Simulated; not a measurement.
# Sn2Sr2Zn2, PBE: a self-consistent calculation at fixed positions

Program: an electronic-structure code (development build), plane waves with its own PAW datasets. The cell is a known structure type with other elements put in, at an estimated volume. It was generated, and needn't be a real material.

## Input

Lengths are in Å, energies in eV and positions fractional. Keys for the starting density, mixing and convergence are left out.

```yaml
crystal:
  lattice:
    - [4.556869, 0.0, 0.0]
    - [-2.278435, 3.94637, 0.0]
    - [0.0, 0.0, 9.871343]
  atoms:
    - { symbol: Sn, position: [0.3333, 0.6667, 0.25] }
    - { symbol: Sn, position: [0.6666, 0.3333, 0.75] }
    - { symbol: Sr, position: [0.0, 0.0, 0.0] }
    - { symbol: Sr, position: [0.0, 0.0, 0.5] }
    - { symbol: Zn, position: [0.3333, 0.6667, 0.75] }
    - { symbol: Zn, position: [0.6666, 0.3333, 0.25] }
kpoints:
  mp_grid: { grid: [5, 5, 2], shift: [0.0, 0.0, 0.0] }
magnetization:
  spin_polarized: false
scf:
  occupations: { method: fermi_dirac }
  lower_state_search: "off"
hamiltonian:
  pseudopotentials: { kind: paw }
  xc: pbe
basis:
  ecutwfc: 420
```

## Result

- Free energy: -25777.8897 eV per cell, -4296.3149 eV per atom (its zero depends on the PAW datasets)
- Energy extrapolated to zero smearing: -25777.8499 eV per cell
- Valence electrons: 72
- k-points at the start of the run: 18
- Spin: not polarised

Electrons near each atom are the smooth valence density's integral over a sphere (radii in Å: Sn 1.40, Sr 1.40, Zn 1.40). The spheres may overlap, only waves up to 11 Å⁻¹ are summed, and the values aren't ionic charges.

| Atom | Electrons |
|---|---|
| Sn 1 | 12.38 |
| Sn 2 | 12.38 |
| Sr 3 | 7.97 |
| Sr 4 | 7.97 |
| Zn 5 | 11.26 |
| Zn 6 | 11.26 |

Long-wave Fourier components of the smooth valence density, as the integral over the cell of the density times exp(-iG·r), in electrons:

| h k l | d, Å | Re | Im |
|---|---|---|---|
| 0 0 2 | 4.936 | -29.1 | 0.00 |
| 0 1 0 | 3.946 | -7.61 | 0.00 |
| 1 0 0 | 3.946 | -7.63 | -0.01 |
| 1 -1 0 | 3.946 | -7.63 | -0.01 |
| 0 1 1 | 3.664 | 0.46 | 0.00 |
| 0 1 -1 | 3.664 | -0.46 | 0.00 |
| 1 0 1 | 3.664 | -0.46 | 0.00 |
| 1 0 -1 | 3.664 | 0.46 | 0.00 |
| 1 -1 1 | 3.664 | 0.46 | 0.00 |
| 1 -1 -1 | 3.664 | -0.46 | 0.00 |
| 0 1 2 | 3.082 | 26.4 | 0.00 |
| 0 1 -2 | 3.082 | 26.4 | 0.00 |
| 1 0 2 | 3.082 | 26.4 | 0.01 |
| 1 0 -2 | 3.082 | 26.4 | 0.01 |

This state isn't known to be the ground state.
